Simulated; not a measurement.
# LaAs, r2SCAN: a self-consistent calculation at fixed positions

Program: an electronic-structure code (development build), plane waves with its own PAW datasets. The cell is a known structure type with other elements put in, then strained and with its atoms displaced. It was generated, and needn't be a real material.

## Input

Lengths are in Å, energies in eV and positions fractional. Keys for the starting density, mixing and convergence are left out.

```yaml
crystal:
  lattice:
    - [0.146584, 3.06758, 3.093243]
    - [3.132058, 0.100667, 3.13916]
    - [3.111196, 3.092634, 0.121529]
  atoms:
    - { symbol: La, position: [0.484684, 0.573315, 0.438829] }
    - { symbol: As, position: [0.938598, 0.006588, 0.078388] }
kpoints:
  mp_grid: { grid: [5, 5, 5], shift: [0.0, 0.0, 0.5] }
magnetization:
  spin_polarized: false
scf:
  occupations: { method: fermi_dirac, width: 0.0743 }
  lower_state_search: "off"
hamiltonian:
  pseudopotentials: { kind: paw }
  xc: r2scan
basis:
  ecutwfc: 500
```

## Result

- Free energy: -11132.4059 eV per cell, -5566.2029 eV per atom (its zero depends on the PAW datasets)
- Energy extrapolated to zero smearing: -11132.4059 eV per cell
- Valence electrons: 26
- k-points at the start of the run: 63
- Spin: not polarised

Electrons near each atom are the smooth valence density's integral over a sphere (radii in Å: La 1.40, As 1.40). The spheres may overlap, only waves up to 11 Å⁻¹ are summed, and the values aren't ionic charges.

| Atom | Electrons |
|---|---|
| La 1 | 8.25 |
| As 2 | 14.34 |

Long-wave Fourier components of the smooth valence density, as its integral over the cell times exp(-iG·r), in electrons:

| h k l | d, Å | Re | Im |
|---|---|---|---|
| 1 1 1 | 3.657 | 6.02 | -1.81 |
| 0 1 0 | 3.499 | 6.66 | 1.79 |
| 0 0 1 | 3.469 | 5.19 | -7.18 |
| 1 0 0 | 3.430 | 5.35 | 3.69 |
| 1 1 0 | 3.051 | 13.5 | 2.05 |
| 0 1 1 | 3.043 | 12.9 | -5.57 |
| 1 0 1 | 3.027 | 13.8 | 0.73 |
| 1 2 1 | 2.215 | 9.51 | -2.33 |
| 1 1 2 | 2.191 | 8.01 | -3.88 |
| 2 1 1 | 2.174 | 9.34 | 2.02 |
| 0 1 -1 | 2.125 | 7.96 | 1.97 |
| 1 -1 0 | 2.104 | 8.23 | 3.98 |
| 1 0 -1 | 2.099 | 6.38 | 5.26 |
| 1 2 2 | 1.888 | 4.00 | -4.13 |

This state isn't known to be the ground state.
